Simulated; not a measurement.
# Sn2Nb2Rh2, r2SCAN: a self-consistent calculation at fixed positions

Program: an electronic-structure code (development build), plane waves with its own PAW datasets. The cell is strained, with displaced atoms. It was generated, and needn't be a real material.

## Input

Lengths are in Å, energies in eV and positions fractional. Keys for the starting density, mixing and convergence are left out.

```yaml
crystal:
  lattice:
    - [-3.048666, 6.19186, 3.31573]
    - [3.063096, 0.106566, 3.117028]
    - [3.083365, 3.070131, 0.086297]
  atoms:
    - { symbol: Sn, position: [0.131241, 0.406177, 0.252947] }
    - { symbol: Sn, position: [0.653478, 0.895483, 0.199545] }
    - { symbol: Nb, position: [0.052889, 0.066925, 0.922097] }
    - { symbol: Nb, position: [0.489397, 0.448331, 0.026355] }
    - { symbol: Rh, position: [0.246568, 0.789353, 0.491709] }
    - { symbol: Rh, position: [0.730416, 0.190163, 0.472481] }
kpoints:
  mp_grid: { grid: [3, 5, 5], shift: [0.5, 0.5, 0.5] }
magnetization:
  spin_polarized: false
scf:
  occupations: { method: fermi_dirac }
  lower_state_search: "off"
hamiltonian:
  pseudopotentials: { kind: paw }
  xc: r2scan
basis:
  ecutwfc: 500
```

## Result

- Free energy: -34031.3632 eV per cell, -5671.8939 eV per atom (its zero depends on the PAW datasets)
- Energy extrapolated to zero smearing: -34031.2743 eV per cell
- Valence electrons: 88
- k-points at the start of the run: 38
- Spin: not polarised

Electrons near each atom are the smooth valence density's integral over a sphere (radii in Å: Sn 1.40, Nb 1.40, Rh 1.40). The spheres may overlap, only waves up to 11 Å⁻¹ are summed, and the values aren't ionic charges.

| Atom | Electrons |
|---|---|
| Sn 1 | 13.06 |
| Sn 2 | 12.83 |
| Nb 3 | 11.48 |
| Nb 4 | 11.28 |
| Rh 5 | 16.43 |
| Rh 6 | 16.40 |

Long-wave Fourier components of the smooth valence density, as the integral over the cell of the density times exp(-iG·r), in electrons:

| h k l | d, Å | Re | Im |
|---|---|---|---|
| 1 0 0 | 7.247 | -0.81 | -3.49 |
| 0 1 1 | 3.730 | -6.18 | 0.37 |
| 0 1 0 | 3.680 | 7.03 | -5.00 |
| 1 0 1 | 3.642 | 1.26 | 3.88 |
| 1 1 1 | 3.635 | -3.75 | 12.7 |
| 2 0 0 | 3.624 | -13.9 | -25.8 |
| 0 0 1 | 3.503 | -6.59 | -18.2 |
| 1 -1 0 | 3.472 | -8.88 | 16.6 |
| 1 1 0 | 3.119 | 15.8 | 5.28 |
| 1 -1 -1 | 3.070 | 17.8 | -4.03 |
| 2 0 1 | 3.052 | 17.7 | 5.21 |
| 2 1 1 | 2.917 | 8.85 | -3.35 |
| 1 0 -1 | 2.821 | -3.92 | -2.95 |
| 2 -1 0 | 2.772 | -5.84 | 1.28 |

This state isn't known to be the ground state.
